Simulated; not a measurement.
# SrSe, a composed functional: a self-consistent calculation at fixed positions

Program: an electronic-structure code (development build), plane waves with its own PAW datasets. The cell is strained, with displaced atoms. It was generated, and needn't be a real material.

## Input

Lengths are in Å, energies in eV and positions fractional. Keys for the starting density, mixing and convergence are left out.

```yaml
crystal:
  lattice:
    - [-0.001518, 3.158484, 3.150763]
    - [3.163209, -0.005002, 3.154248]
    - [3.156685, 3.155443, 0.001523]
  atoms:
    - { symbol: Sr, position: [0.993912, 0.985412, 0.018591] }
    - { symbol: Se, position: [0.489093, 0.509338, 0.502191] }
kpoints:
  mp_grid: { grid: [5, 5, 5], shift: [0.5, 0.0, 0.5] }
magnetization:
  spin_polarized: false
scf:
  occupations: { method: fermi_dirac }
  lower_state_search: "off"
hamiltonian:
  pseudopotentials: { kind: paw }
  xc: { exchange: { pbe: 0.53, b88: 0.47 }, correlation: vwn5 }
basis:
  ecutwfc: 420
```

## Result

- Free energy: -9111.2934 eV per cell, -4555.6467 eV per atom (its zero depends on the PAW datasets)
- Energy extrapolated to zero smearing: -9111.2934 eV per cell
- Valence electrons: 26
- k-points at the start of the run: 63
- Spin: not polarised

Electrons near each atom are the smooth valence density's integral over a sphere (radii in Å: Sr 1.40, Se 1.40). The spheres may overlap, only waves up to 11 Å⁻¹ are summed, and the values aren't ionic charges.

| Atom | Electrons |
|---|---|
| Sr 1 | 8.06 |
| Se 2 | 15.16 |

Long-wave Fourier components of the smooth valence density, as the integral over the cell of the density times exp(-iG·r), in electrons:

| h k l | d, Å | Re | Im |
|---|---|---|---|
| 0 1 0 | 3.651 | -6.69 | 1.25 |
| 1 0 0 | 3.646 | -6.66 | -0.63 |
| 1 1 1 | 3.644 | -6.68 | 0.12 |
| 0 0 1 | 3.642 | -6.72 | -0.49 |
| 0 1 1 | 3.161 | 16.3 | -0.95 |
| 1 0 1 | 3.159 | 16.3 | 0.24 |
| 1 1 0 | 3.152 | 16.2 | 0.74 |
| 1 -1 0 | 2.237 | 11.5 | 0.94 |
| 1 2 1 | 2.233 | 11.6 | -0.23 |
| 0 1 -1 | 2.232 | 11.5 | 0.23 |
| 1 1 2 | 2.232 | 11.6 | -0.46 |
| 2 1 1 | 2.231 | 11.5 | 0.71 |
| 1 0 -1 | 2.230 | 11.5 | 1.16 |
| 0 2 1 | 1.908 | -5.20 | 1.10 |

This state isn't known to be the ground state.
